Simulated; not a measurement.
# CaZrO3, a composed functional: a self-consistent calculation at fixed positions

Program: an electronic-structure code (development build), plane waves with its own PAW datasets. The cell is strained, with displaced atoms. It was generated, and needn't be a real material.

## Input

Lengths are in Å, energies in eV and positions fractional. Keys for the starting density, mixing and convergence are left out.

```yaml
crystal:
  lattice:
    - [4.079236, 0.015239, -0.099715]
    - [0.015239, 3.934236, -0.091024]
    - [-0.099715, -0.091024, 4.015805]
  atoms:
    - { symbol: Ca, position: [0.018445, 0.992747, 0.964699] }
    - { symbol: Zr, position: [0.48813, 0.489363, 0.515105] }
    - { symbol: O, position: [0.50381, 0.536987, 0.998151] }
    - { symbol: O, position: [0.981732, 0.530542, 0.493291] }
    - { symbol: O, position: [0.518553, 0.980218, 0.507171] }
kpoints:
  mp_grid: { grid: [3, 3, 3], shift: [0, 0, 0] }
magnetization:
  spin_polarized: false
scf:
  occupations: { method: fermi_dirac }
hamiltonian:
  pseudopotentials: { kind: paw }
  xc: { preset: r2scan0, exx: 0.321 }
basis:
  ecutwfc: 500
```

## Result

The hybrid ran on the mesh above. Its free energy and density were then corrected to a 5×5×5 mesh, by adding the change that an r2SCAN run showed between the two meshes.

- Free energy: -7728.6581 eV per cell, -1545.7316 eV per atom (its zero depends on the PAW datasets)
- Valence electrons: 40
- k-points at the start of the run: 14
- Spin: not polarised

Electrons near each atom are the smooth valence density's integral over a sphere (radii in Å: Ca 1.40, Zr 1.40, O 0.95). The spheres may overlap, only waves up to 11 Å⁻¹ are summed, and the values aren't ionic charges.

| Atom | Electrons |
|---|---|
| Ca 1 | 8.25 |
| Zr 2 | 10.93 |
| O 3 | 5.86 |
| O 4 | 5.83 |
| O 5 | 5.90 |

Long-wave Fourier components of the smooth valence density, as the integral over the cell of the density times exp(-iG·r), in electrons:

| h k l | d, Å | Re | Im |
|---|---|---|---|
| 1 0 0 | 4.075 | -6.23 | -0.01 |
| 0 0 1 | 4.009 | -6.28 | 2.33 |
| 0 1 0 | 3.931 | -5.87 | 2.71 |
| 1 0 -1 | 2.931 | 6.19 | -1.33 |
| 0 1 -1 | 2.873 | 6.33 | -0.73 |
| 1 1 0 | 2.838 | 6.13 | -0.39 |
| 1 -1 0 | 2.821 | 6.44 | -0.18 |
| 1 0 1 | 2.791 | 6.19 | -0.90 |
| 0 1 1 | 2.745 | 5.95 | 1.20 |
| 1 1 -1 | 2.393 | 11.4 | -3.60 |
| 1 -1 -1 | 2.308 | 10.7 | -1.08 |
| 1 -1 1 | 2.306 | 10.8 | 1.65 |
| 1 1 1 | 2.246 | 10.8 | -0.69 |
| 2 0 0 | 2.038 | 16.2 | -0.50 |

This state isn't known to be the ground state.
